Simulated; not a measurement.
# TiNaSe2, a composed functional: a self-consistent calculation at fixed positions

Program: an electronic-structure code (development build), plane waves with its own PAW datasets. The cell is a known structure type with other elements put in, at an estimated volume. It was generated, and needn't be a real material.

## Input

Lengths are in Å, energies in eV and positions fractional. Keys for the starting density, mixing and convergence are left out.

```yaml
crystal:
  lattice:
    - [1.789369, 3.099275, 0.0]
    - [-1.789369, 3.099275, 0.0]
    - [-1.789369, 1.033088, 7.077007]
  atoms:
    - { symbol: Ti, position: [0.0, 0.0, 0.0] }
    - { symbol: Na, position: [0.5, 0.0, 0.5] }
    - { symbol: Se, position: [0.274, 0.452, 0.822] }
    - { symbol: Se, position: [0.726, 0.548, 0.178] }
kpoints:
  mp_grid: { grid: [4, 4, 2], shift: [0, 0, 0] }
magnetization:
  spin_polarized: false
scf:
  occupations: { method: methfessel_paxton, width: 0.1736 }
hamiltonian:
  pseudopotentials: { kind: paw }
  xc:
    exchange: hjs_pbesol
    correlation: pbesol
    exx: { coeff: 0.317, omega: 0.28 }
basis:
  ecutwfc: 420
```

## Result

The hybrid ran on the mesh above. Its free energy and density were then corrected to a 6×6×3 mesh, by adding the change that a PBEsol run showed between the two meshes.

- Free energy: -14851.1548 eV per cell, -3712.7887 eV per atom (its zero depends on the PAW datasets)
- Valence electrons: 53
- k-points at the start of the run: 14
- Spin: not polarised

Electrons near each atom are the smooth valence density's integral over a sphere (radii in Å: Ti 1.40, Na 1.40, Se 1.40). The spheres may overlap, only waves up to 11 Å⁻¹ are summed, and the values aren't ionic charges.

| Atom | Electrons |
|---|---|
| Ti 1 | 11.38 |
| Na 2 | 8.26 |
| Se 3 | 15.41 |
| Se 4 | 15.41 |

Long-wave Fourier components of the smooth valence density, as its integral over the cell times exp(-iG·r), in electrons:

| h k l | d, Å | Re | Im |
|---|---|---|---|
| 0 0 1 | 7.077 | 15.4 | 0.00 |
| 0 0 2 | 3.538 | 0.19 | 0.00 |
| 0 1 1 | 3.067 | -2.63 | 0.00 |
| 1 0 0 | 3.067 | -2.65 | 0.00 |
| 1 1 0 | 3.067 | -2.65 | 0.00 |
| 0 1 0 | 2.975 | -6.93 | 0.00 |
| 1 0 -1 | 2.975 | -6.97 | 0.00 |
| 1 1 1 | 2.975 | -6.97 | 0.00 |
| 1 0 1 | 2.676 | 29.5 | 0.00 |
| 1 1 -1 | 2.676 | 29.5 | 0.00 |
| 0 1 2 | 2.676 | 29.5 | 0.00 |
| 0 1 -1 | 2.503 | -13.0 | 0.00 |
| 1 0 -2 | 2.503 | -13.1 | 0.00 |
| 1 1 2 | 2.503 | -13.1 | 0.00 |

This state isn't known to be the ground state.
